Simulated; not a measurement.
# Br2S2F2, PBE: a self-consistent calculation at fixed positions

Program: an electronic-structure code (development build), plane waves with its own PAW datasets. The cell is a known structure type with other elements put in, then strained and with its atoms displaced. It was generated, and needn't be a real material.

## Input

Lengths are in Å, energies in eV and positions fractional. Keys for the starting density, mixing and convergence are left out.

```yaml
crystal:
  lattice:
    - [3.055323, 3.105257, -0.01839]
    - [2.939332, -2.991364, 0.036925]
    - [1.712303, 0.096851, -7.262962]
  atoms:
    - { symbol: Br, position: [0.279527, 0.290699, 0.795098] }
    - { symbol: Br, position: [0.688506, 0.719584, 0.20813] }
    - { symbol: S, position: [0.871192, 0.845245, 0.611315] }
    - { symbol: S, position: [0.144864, 0.158134, 0.364063] }
    - { symbol: F, position: [0.256973, 0.745725, 0.995397] }
    - { symbol: F, position: [0.759292, 0.249189, 0.996309] }
kpoints:
  mp_grid: { grid: [4, 4, 3], shift: [0.0, 0.5, 0.0] }
magnetization:
  spin_polarized: false
scf:
  occupations: { method: fermi_dirac }
  lower_state_search: "off"
hamiltonian:
  pseudopotentials: { kind: paw }
  xc: pbe
basis:
  ecutwfc: 420
```

## Result

- Free energy: -8979.1527 eV per cell, -1496.5254 eV per atom (its zero depends on the PAW datasets)
- Energy extrapolated to zero smearing: -8979.0052 eV per cell
- Valence electrons: 40
- k-points at the start of the run: 24
- Spin: not polarised

Electrons near each atom are the smooth valence density's integral over a sphere (radii in Å: Br 1.40, S 1.32, F 0.96). The spheres may overlap, only waves up to 11 Å⁻¹ are summed, and the values aren't ionic charges.

| Atom | Electrons |
|---|---|
| Br 1 | 5.61 |
| Br 2 | 5.62 |
| S 3 | 4.86 |
| S 4 | 4.86 |
| F 5 | 6.50 |
| F 6 | 6.50 |

Long-wave Fourier components of the smooth valence density, as its integral over the cell times exp(-iG·r), in electrons:

| h k l | d, Å | Re | Im |
|---|---|---|---|
| 0 0 1 | 7.267 | 9.45 | -0.25 |
| 1 0 0 | 4.286 | 2.64 | -0.49 |
| 0 1 0 | 4.147 | 2.13 | 0.03 |
| 1 0 1 | 4.019 | -0.10 | 0.44 |
| 0 1 1 | 3.856 | 0.03 | -0.73 |
| 0 0 2 | 3.634 | 5.77 | 0.77 |
| 1 0 -1 | 3.433 | -6.32 | -0.78 |
| 0 1 -1 | 3.392 | -5.68 | 0.06 |
| 1 0 2 | 3.054 | 8.04 | 0.68 |
| 1 -1 0 | 3.046 | -0.49 | 1.28 |
| 0 1 2 | 2.959 | 7.37 | 0.39 |
| 1 1 1 | 2.948 | 4.70 | -0.36 |
| 1 1 0 | 2.918 | 5.06 | -0.60 |
| 1 -1 1 | 2.828 | -11.7 | 0.48 |

This state isn't known to be the ground state.
